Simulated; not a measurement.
# FeInF5, PBE: a self-consistent calculation at fixed positions

Program: an electronic-structure code (development build), plane waves with its own PAW datasets. The cell is a known structure type with other elements put in, at an estimated volume. It was generated, and needn't be a real material.

## Input

Lengths are in Å, energies in eV and positions fractional. Keys for the starting density, mixing and convergence are left out.

```yaml
crystal:
  lattice:
    - [0.0, 0.0, 3.6614]
    - [3.823041, -3.192172, 1.8307]
    - [3.823041, 3.192172, -1.8307]
  atoms:
    - { symbol: Fe, position: [0.0, 0.0, 0.0] }
    - { symbol: In, position: [0.0, 0.5, 0.5] }
    - { symbol: F, position: [0.0, 0.742, 0.742] }
    - { symbol: F, position: [0.0, 0.258, 0.258] }
    - { symbol: F, position: [0.5, 0.5, 0.5] }
    - { symbol: F, position: [0.709, 0.791, 0.209] }
    - { symbol: F, position: [0.291, 0.209, 0.791] }
kpoints:
  mp_grid: { grid: [6, 4, 4], shift: [0.0, 0.5, 0.5] }
magnetization:
  spin_polarized: false
scf:
  occupations: { method: fermi_dirac }
  lower_state_search: "off"
hamiltonian:
  pseudopotentials: { kind: paw }
  xc: pbe
basis:
  ecutwfc: 420
```

## Result

- Free energy: -14115.5448 eV per cell, -2016.5064 eV per atom (its zero depends on the PAW datasets)
- Energy extrapolated to zero smearing: -14115.4371 eV per cell
- Valence electrons: 64
- k-points at the start of the run: 32
- Spin: not polarised

Electrons near each atom are the smooth valence density's integral over a sphere (radii in Å: Fe 1.40, In 1.40, F 0.96). The spheres may overlap, only waves up to 11 Å⁻¹ are summed, and the values aren't ionic charges.

| Atom | Electrons |
|---|---|
| Fe 1 | 15.24 |
| In 2 | 13.60 |
| F 3 | 6.82 |
| F 4 | 6.82 |
| F 5 | 6.95 |
| F 6 | 6.78 |
| F 7 | 6.78 |

Long-wave Fourier components of the smooth valence density, as its integral over the cell times exp(-iG·r), in electrons:

| h k l | d, Å | Re | Im |
|---|---|---|---|
| 0 0 1 | 4.901 | -0.22 | 0.00 |
| 0 1 0 | 4.901 | -0.22 | 0.00 |
| 0 1 1 | 3.823 | 27.5 | 0.00 |
| 1 0 -1 | 3.302 | -2.51 | 0.00 |
| 1 1 0 | 3.302 | -2.51 | 0.00 |
| 0 1 -1 | 3.192 | 26.7 | 0.00 |
| 1 0 0 | 3.176 | 22.3 | 0.00 |
| 1 1 -1 | 3.176 | 22.3 | 0.00 |
| 0 0 2 | 2.450 | 3.14 | 0.00 |
| 0 2 0 | 2.450 | 3.14 | 0.00 |
| 1 0 -2 | 2.443 | -0.59 | 0.00 |
| 1 1 1 | 2.443 | -0.59 | 0.00 |
| 1 -1 -1 | 2.443 | -0.59 | 0.00 |
| 1 2 0 | 2.443 | -0.59 | 0.00 |

This state isn't known to be the ground state.
